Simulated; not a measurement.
# AgMg2Pr, PBE: a self-consistent calculation at fixed positions

Program: an electronic-structure code (development build), plane waves with its own PAW datasets. The cell is strained, with displaced atoms. It was generated, and needn't be a real material.

## Input

Lengths are in Å, energies in eV and positions fractional. Keys for the starting density, mixing and convergence are left out.

```yaml
crystal:
  lattice:
    - [0.04709, 3.715074, 3.561643]
    - [3.55456, -0.051946, 3.660679]
    - [3.423544, 3.683094, 0.07907]
  atoms:
    - { symbol: Ag, position: [0.970195, 0.010836, 0.979694] }
    - { symbol: Mg, position: [0.232509, 0.2361, 0.208604] }
    - { symbol: Mg, position: [0.729833, 0.783971, 0.741087] }
    - { symbol: Pr, position: [0.529543, 0.440295, 0.512623] }
kpoints:
  mp_grid: { grid: [5, 4, 5], shift: [0.0, 0.5, 0.0] }
magnetization:
  spin_polarized: true
scf:
  occupations: { method: fermi_dirac }
hamiltonian:
  pseudopotentials: { kind: paw }
  xc: pbe
basis:
  ecutwfc: 420
```

## Result

- Free energy: -18372.4580 eV per cell, -4593.1145 eV per atom (its zero depends on the PAW datasets)
- Energy extrapolated to zero smearing: -18372.3461 eV per cell
- Valence electrons: 52
- k-points at the start of the run: 50
- Spin: collinear
- Total spin moment of the cell: about 2.5 μB

Electrons near each atom are the smooth valence density's integral over a sphere (radii in Å: Ag 1.40, Mg 1.40, Pr 1.40). The spheres may overlap, only waves up to 11 Å⁻¹ are summed, and the values aren't ionic charges. The spin moments are the program's own, from other spheres that don't overlap.

| Atom | Electrons | Spin moment, μB |
|---|---|---|
| Ag 1 | 18.02 | 0.01 |
| Mg 2 | 9.03 | 0.02 |
| Mg 3 | 9.01 | 0.02 |
| Pr 4 | 10.57 | 2.19 |

Long-wave Fourier components of the smooth valence density, as its integral over the cell times exp(-iG·r), in electrons:

| h k l | d, Å | Re | Im |
|---|---|---|---|
| 0 1 0 | 4.248 | 10.1 | -4.25 |
| 1 1 1 | 4.168 | 2.90 | 2.01 |
| 1 0 0 | 4.088 | 6.93 | 4.29 |
| 0 0 1 | 4.039 | 8.72 | 2.82 |
| 1 0 1 | 3.724 | 5.88 | -1.68 |
| 1 1 0 | 3.568 | 5.74 | 2.17 |
| 0 1 1 | 3.462 | 5.73 | 1.41 |
| 0 1 -1 | 2.582 | 27.7 | -3.11 |
| 2 1 1 | 2.571 | 26.5 | 8.46 |
| 1 -1 0 | 2.565 | 27.1 | 2.80 |
| 1 2 1 | 2.550 | 26.6 | 5.80 |
| 1 1 2 | 2.507 | 25.6 | 8.48 |
| 1 0 -1 | 2.424 | 27.0 | -0.29 |
| 1 -1 1 | 2.250 | 5.49 | 5.40 |

This state isn't known to be the ground state. An open f shell has many self-consistent states, and a run often ends in a higher one.
